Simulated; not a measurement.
# Te4Ce2, r2SCAN +U: a self-consistent calculation at fixed positions

Program: an electronic-structure code (development build), plane waves with its own PAW datasets. The cell is a known structure type with other elements put in, at an estimated volume. It was generated, and needn't be a real material.

## Input

Lengths are in Å, energies in eV and positions fractional. Keys for the starting density, mixing and convergence are left out.

```yaml
crystal:
  lattice:
    - [4.50621276, 0.0, 0.0]
    - [0.0, 4.50621276, 0.0]
    - [0.0, 0.0, 9.07572547]
  atoms:
    - { symbol: Te, position: [0.0, 0.0, 0.0] }
    - { symbol: Te, position: [0.5, 0.5, 0.0] }
    - { symbol: Te, position: [0.5, 0.0, 0.638] }
    - { symbol: Te, position: [0.0, 0.5, 0.362] }
    - { symbol: Ce, position: [0.5, 0.0, 0.275] }
    - { symbol: Ce, position: [0.0, 0.5, 0.725] }
kpoints:
  mp_grid: { grid: [4, 4, 2], shift: [0.5, 0.5, 0.0] }
magnetization:
  spin_polarized: true
scf:
  occupations: { method: fermi_dirac }
hamiltonian:
  pseudopotentials: { kind: paw }
  xc: r2scan
  hubbard:
    projectors: all-electron-ortho-atomic
    sites: [{ species: Ce, l: f, u_eff: 5.63 }]
basis:
  ecutwfc: 500
```

## Result

- Free energy: -41166.7667 eV per cell, -6861.1278 eV per atom (its zero depends on the PAW datasets)
- Energy extrapolated to zero smearing: -41166.7316 eV per cell
- Valence electrons: 88
- k-points at the start of the run: 16 (the crystal's symmetry wasn't imposed)
- Spin: collinear
- Total spin moment of the cell: about 2.0 μB

Electrons near each atom are the smooth valence density's integral over a sphere (radii in Å: Te 1.40, Ce 1.40). The spheres may overlap, only waves up to 11 Å⁻¹ are summed, and the values aren't ionic charges. The spin moments are the program's own, from other spheres that don't overlap.

| Atom | Electrons | Spin moment, μB |
|---|---|---|
| Te 1 | 14.13 | -0.01 |
| Te 2 | 14.13 | -0.01 |
| Te 3 | 14.25 | -0.02 |
| Te 4 | 14.25 | -0.02 |
| Ce 5 | 9.20 | 1.01 |
| Ce 6 | 9.20 | 1.01 |

Long-wave Fourier components of the smooth valence density, as its integral over the cell times exp(-iG·r), in electrons:

| h k l | d, Å | Re | Im |
|---|---|---|---|
| 0 0 1 | 9.076 | 7.18 | 0.00 |
| 0 0 2 | 4.538 | 6.48 | 0.00 |
| 0 1 1 | 4.036 | 0.00 | 4.68 |
| 0 1 -1 | 4.036 | 0.00 | -4.68 |
| 1 0 1 | 4.036 | 0.00 | -4.68 |
| 1 0 -1 | 4.036 | 0.00 | 4.68 |
| 0 1 2 | 3.197 | 0.00 | -16.6 |
| 0 1 -2 | 3.197 | 0.00 | 16.6 |
| 1 0 2 | 3.197 | 0.00 | 16.6 |
| 1 0 -2 | 3.197 | 0.00 | -16.6 |
| 1 1 0 | 3.186 | -10.0 | 0.00 |
| 1 -1 0 | 3.186 | -10.0 | 0.00 |
| 0 0 3 | 3.025 | 39.1 | 0.00 |
| 1 1 1 | 3.006 | 32.5 | 0.00 |

This state isn't known to be the ground state. An open f shell has many self-consistent states, and a run often ends in a higher one.
